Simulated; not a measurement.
# Ba2Mn4O8, PBE +U: a self-consistent calculation at fixed positions

Program: an electronic-structure code (development build), plane waves with its own PAW datasets. The cell is a known structure type with other elements put in, at an estimated volume. It was generated, and needn't be a real material.

## Input

Lengths are in Å, energies in eV and positions fractional. Keys for the starting density, mixing and convergence are left out.

```yaml
crystal:
  lattice:
    - [2.5825676, 4.473134, 0.0]
    - [-2.5825676, 4.473134, 0.0]
    - [0.0, 0.0, 8.69782386]
  atoms:
    - { symbol: Ba, position: [0.0, 0.0, 0.25] }
    - { symbol: Ba, position: [0.0, 0.0, 0.75] }
    - { symbol: Mn, position: [0.3333, 0.3334, 0.051] }
    - { symbol: Mn, position: [0.6666, 0.6667, 0.551] }
    - { symbol: Mn, position: [0.3333, 0.3334, 0.449] }
    - { symbol: Mn, position: [0.6667, 0.6667, 0.949] }
    - { symbol: O, position: [0.3333, 0.3334, 0.25] }
    - { symbol: O, position: [0.6666, 0.6667, 0.75] }
    - { symbol: O, position: [0.343, 0.657, 0.0] }
    - { symbol: O, position: [0.343, 0.0, 0.5] }
    - { symbol: O, position: [0.0, 0.343, 0.0] }
    - { symbol: O, position: [0.657, 0.343, 0.5] }
    - { symbol: O, position: [0.657, 0.0, 0.0] }
    - { symbol: O, position: [0.0, 0.657, 0.5] }
kpoints:
  mp_grid: { grid: [4, 4, 2], shift: [0.0, 0.0, 0.0] }
magnetization:
  spin_polarized: true
scf:
  occupations: { method: fermi_dirac }
hamiltonian:
  pseudopotentials: { kind: paw }
  xc: pbe
  hubbard:
    projectors: all-electron-ortho-atomic
    sites: [{ species: Mn, l: d, u_eff: 4.91 }]
basis:
  ecutwfc: 420
```

## Result

- Free energy: -32026.6122 eV per cell, -2287.6152 eV per atom (its zero depends on the PAW datasets)
- Energy extrapolated to zero smearing: -32026.5636 eV per cell
- Valence electrons: 128
- k-points at the start of the run: 20
- Spin: collinear
- Total spin moment of the cell: about 16.1 μB

Electrons near each atom are the smooth valence density's integral over a sphere (radii in Å: Ba 1.40, Mn 1.40, O 0.95). The spheres may overlap, only waves up to 11 Å⁻¹ are summed, and the values aren't ionic charges. The spin moments are the program's own, from other spheres that don't overlap.

| Atom | Electrons | Spin moment, μB |
|---|---|---|
| Ba 1 | 7.37 | 0.02 |
| Ba 2 | 7.37 | 0.02 |
| Mn 3 | 16.61 | 3.10 |
| Mn 4 | 16.61 | 3.10 |
| Mn 5 | 16.61 | 3.10 |
| Mn 6 | 16.61 | 3.10 |
| O 7 | 5.88 | -0.01 |
| O 8 | 5.88 | -0.01 |
| O 9 | 5.85 | -0.02 |
| O 10 | 5.85 | -0.02 |
| O 11 | 5.85 | -0.02 |
| O 12 | 5.85 | -0.02 |
| O 13 | 5.85 | -0.02 |
| O 14 | 5.85 | -0.02 |

Long-wave Fourier components of the smooth valence density, as its integral over the cell times exp(-iG·r), in electrons:

| h k l | d, Å | Re | Im |
|---|---|---|---|
| 0 1 0 | 4.473 | -19.2 | 0.01 |
| 1 0 0 | 4.473 | -19.2 | -0.01 |
| 1 1 0 | 4.473 | -19.2 | 0.00 |
| 0 0 2 | 4.349 | 49.2 | 0.00 |
| 0 1 1 | 3.978 | -22.0 | 0.01 |
| 0 1 -1 | 3.978 | 22.0 | -0.01 |
| 1 0 1 | 3.978 | -22.0 | 0.00 |
| 1 0 -1 | 3.978 | 22.0 | 0.01 |
| 1 1 1 | 3.978 | 22.0 | 0.00 |
| 1 1 -1 | 3.978 | -22.0 | 0.01 |
| 0 1 2 | 3.118 | -20.5 | 0.00 |
| 0 1 -2 | 3.118 | -20.5 | 0.00 |
| 1 0 2 | 3.118 | -20.5 | 0.00 |
| 1 0 -2 | 3.118 | -20.5 | 0.00 |

This state isn't known to be the ground state.
